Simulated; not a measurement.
# Br4Dy4Se4, PBE: a self-consistent calculation at fixed positions

Program: an electronic-structure code (development build), plane waves with its own PAW datasets. The cell is a known structure type with other elements put in, then strained and with its atoms displaced. It was generated, and needn't be a real material.

## Input

Lengths are in Å, energies in eV and positions fractional. Keys for the starting density, mixing and convergence are left out.

```yaml
crystal:
  lattice:
    - [6.997851, 0.019454, 0.035785]
    - [-1.104472, 6.676341, -0.140509]
    - [0.036353, -0.139317, 7.200265]
  atoms:
    - { symbol: Br, position: [0.064648, 0.287618, 0.098635] }
    - { symbol: Br, position: [0.910005, 0.235338, 0.613608] }
    - { symbol: Br, position: [0.87996, 0.677004, 0.871704] }
    - { symbol: Br, position: [0.075858, 0.805515, 0.371338] }
    - { symbol: Dy, position: [0.35166, 0.212949, 0.439781] }
    - { symbol: Dy, position: [0.692733, 0.271243, 0.948501] }
    - { symbol: Dy, position: [0.661354, 0.781234, 0.498187] }
    - { symbol: Dy, position: [0.31604, 0.716548, 0.063713] }
    - { symbol: Se, position: [0.548904, 0.995781, 0.24226] }
    - { symbol: Se, position: [0.441669, 0.476427, 0.746441] }
    - { symbol: Se, position: [0.418462, 0.954539, 0.774716] }
    - { symbol: Se, position: [0.488135, 0.527603, 0.261821] }
kpoints:
  mp_grid: { grid: [3, 3, 3], shift: [0.5, 0.5, 0.0] }
magnetization:
  spin_polarized: false
scf:
  occupations: { method: fermi_dirac }
  lower_state_search: "off"
hamiltonian:
  pseudopotentials: { kind: paw }
  xc: pbe
basis:
  ecutwfc: 420
```

## Result

- Free energy: -75433.9680 eV per cell, -6286.1640 eV per atom (its zero depends on the PAW datasets)
- Energy extrapolated to zero smearing: -75432.4725 eV per cell
- Valence electrons: 172
- k-points at the start of the run: 14
- Spin: not polarised

Electrons near each atom are the smooth valence density's integral over a sphere (radii in Å: Br 1.40, Dy 1.40, Se 1.40). The spheres may overlap, only waves up to 11 Å⁻¹ are summed, and the values aren't ionic charges.

| Atom | Electrons |
|---|---|
| Br 1 | 6.10 |
| Br 2 | 6.06 |
| Br 3 | 6.08 |
| Br 4 | 6.11 |
| Dy 5 | 17.96 |
| Dy 6 | 17.82 |
| Dy 7 | 17.94 |
| Dy 8 | 18.08 |
| Se 9 | 15.36 |
| Se 10 | 15.02 |
| Se 11 | 15.04 |
| Se 12 | 15.44 |

Long-wave Fourier components of the smooth valence density, as its integral over the cell times exp(-iG·r), in electrons:

| h k l | d, Å | Re | Im |
|---|---|---|---|
| 0 0 1 | 7.196 | 0.88 | -7.78 |
| 1 0 0 | 6.907 | -68.8 | -5.80 |
| 0 1 0 | 6.676 | -0.17 | 4.05 |
| 1 -1 0 | 5.238 | -5.62 | 8.07 |
| 0 1 -1 | 4.993 | -19.2 | 1.80 |
| 1 0 1 | 4.992 | -2.82 | 4.83 |
| 1 0 -1 | 4.974 | 12.9 | -7.39 |
| 0 1 1 | 4.800 | -4.56 | -5.09 |
| 1 1 0 | 4.457 | 3.40 | -2.33 |
| 1 -1 1 | 4.304 | -35.9 | -1.84 |
| 1 -1 -1 | 4.168 | -53.4 | 5.65 |
| 1 1 -1 | 3.830 | 35.0 | -6.30 |
| 1 1 1 | 3.748 | 46.5 | 1.71 |
| 0 0 2 | 3.598 | -0.95 | 12.5 |

This state isn't known to be the ground state.
